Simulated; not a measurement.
# NTa, r2SCAN: a self-consistent calculation at fixed positions

Program: an electronic-structure code (development build), plane waves with its own PAW datasets. The cell is a known structure type with other elements put in, then strained and with its atoms displaced. It was generated, and needn't be a real material.

## Input

Lengths are in Å, energies in eV and positions fractional. Keys for the starting density, mixing and convergence are left out.

```yaml
crystal:
  lattice:
    - [-0.054498, 2.276655, 2.312705]
    - [2.238053, -0.02587, 2.284077]
    - [2.196989, 2.206963, 0.015194]
  atoms:
    - { symbol: "N", position: [0.997178, 0.996782, 0.987257] }
    - { symbol: Ta, position: [0.479946, 0.535256, 0.496059] }
kpoints:
  mp_grid: { grid: [7, 7, 7], shift: [0.5, 0.0, 0.0] }
magnetization:
  spin_polarized: false
scf:
  occupations: { method: gaussian, width: 0.0364 }
  lower_state_search: "off"
hamiltonian:
  pseudopotentials: { kind: paw }
  xc: r2scan
basis:
  ecutwfc: 500
```

## Result

- Free energy: -10330.8309 eV per cell, -5165.4154 eV per atom (its zero depends on the PAW datasets)
- Energy extrapolated to zero smearing: -10330.8306 eV per cell
- Valence electrons: 18
- k-points at the start of the run: 172
- Spin: not polarised

Electrons near each atom are the smooth valence density's integral over a sphere (radii in Å: N 1.02, Ta 1.40). The spheres may overlap, only waves up to 11 Å⁻¹ are summed, and the values aren't ionic charges.

| Atom | Electrons |
|---|---|
| N 1 | 5.04 |
| Ta 2 | 11.36 |

Long-wave Fourier components of the smooth valence density, as its integral over the cell times exp(-iG·r), in electrons:

| h k l | d, Å | Re | Im |
|---|---|---|---|
| 1 0 0 | 2.672 | -2.54 | -0.67 |
| 0 1 0 | 2.628 | -2.36 | 1.31 |
| 1 1 1 | 2.587 | -2.42 | 0.76 |
| 0 0 1 | 2.564 | -2.38 | 0.11 |
| 1 1 0 | 2.290 | 7.01 | -0.33 |
| 1 0 1 | 2.253 | 6.78 | 0.90 |
| 0 1 1 | 2.243 | 6.68 | -0.60 |
| 1 -1 0 | 1.624 | 3.24 | 0.67 |
| 2 1 1 | 1.622 | 3.35 | 0.29 |
| 1 0 -1 | 1.607 | 3.24 | 0.11 |
| 1 2 1 | 1.598 | 3.11 | -0.36 |
| 0 1 -1 | 1.591 | 3.11 | -0.53 |
| 1 1 2 | 1.557 | 2.89 | 0.16 |
| 2 1 0 | 1.391 | -0.36 | -0.01 |

This state isn't known to be the ground state.
